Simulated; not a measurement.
# Ni2CeP2, a composed functional: a self-consistent calculation at fixed positions

Program: an electronic-structure code (development build), plane waves with its own PAW datasets. The cell is a known structure type with other elements put in, then strained and with its atoms displaced. It was generated, and needn't be a real material.

## Input

Lengths are in Å, energies in eV and positions fractional. Keys for the starting density, mixing and convergence are left out.

```yaml
crystal:
  lattice:
    - [0.008074, 3.870645, -0.041438]
    - [3.909972, 0.008074, -0.038376]
    - [2.005062, 1.989071, -4.956745]
  atoms:
    - { symbol: Ni, position: [0.750993, 0.245962, 0.499693] }
    - { symbol: Ni, position: [0.246341, 0.751294, 0.502264] }
    - { symbol: Ce, position: [0.001709, 0.988067, 0.006948] }
    - { symbol: P, position: [0.360703, 0.376387, 0.25575] }
    - { symbol: P, position: [0.63062, 0.631152, 0.753531] }
kpoints:
  mp_grid: { grid: [5, 5, 4], shift: [0.0, 0.0, 0.0] }
magnetization:
  spin_polarized: false
scf:
  occupations: { method: tetrahedron }
  lower_state_search: "off"
hamiltonian:
  pseudopotentials: { kind: paw }
  xc: { exchange: pbe, correlation: none }
basis:
  ecutwfc: 420
```

## Result

- Free energy: -19577.0211 eV per cell, -3915.4042 eV per atom (its zero depends on the PAW datasets)
- Valence electrons: 58
- k-points at the start of the run: 51
- Spin: not polarised

Electrons near each atom are the smooth valence density's integral over a sphere (radii in Å: Ni 1.38, Ce 1.40, P 1.39). The spheres may overlap, only waves up to 11 Å⁻¹ are summed, and the values aren't ionic charges.

| Atom | Electrons |
|---|---|
| Ni 1 | 18.08 |
| Ni 2 | 18.07 |
| Ce 3 | 9.44 |
| P 4 | 5.01 |
| P 5 | 4.96 |

Long-wave Fourier components of the smooth valence density, as the integral over the cell of the density times exp(-iG·r), in electrons:

| h k l | d, Å | Re | Im |
|---|---|---|---|
| 0 0 1 | 4.915 | -24.1 | -0.16 |
| 0 1 1 | 3.657 | 1.75 | 0.39 |
| 1 0 1 | 3.627 | 2.09 | -0.33 |
| 0 1 0 | 3.609 | 3.00 | 0.55 |
| 1 0 0 | 3.576 | 3.12 | -0.15 |
| 1 1 1 | 2.756 | -19.4 | -0.28 |
| 1 -1 0 | 2.745 | -19.4 | -0.17 |
| 0 1 2 | 2.535 | 5.70 | -0.18 |
| 1 0 2 | 2.527 | 4.70 | -0.36 |
| 0 1 -1 | 2.488 | 4.41 | 0.37 |
| 1 0 -1 | 2.476 | 4.08 | 0.18 |
| 0 0 2 | 2.458 | 25.1 | -0.42 |
| 1 1 2 | 2.433 | 27.3 | 0.04 |
| 1 -1 1 | 2.398 | 26.9 | -0.51 |

This state isn't known to be the ground state. Spin polarisation was switched off, and a magnetic state may lie much lower.
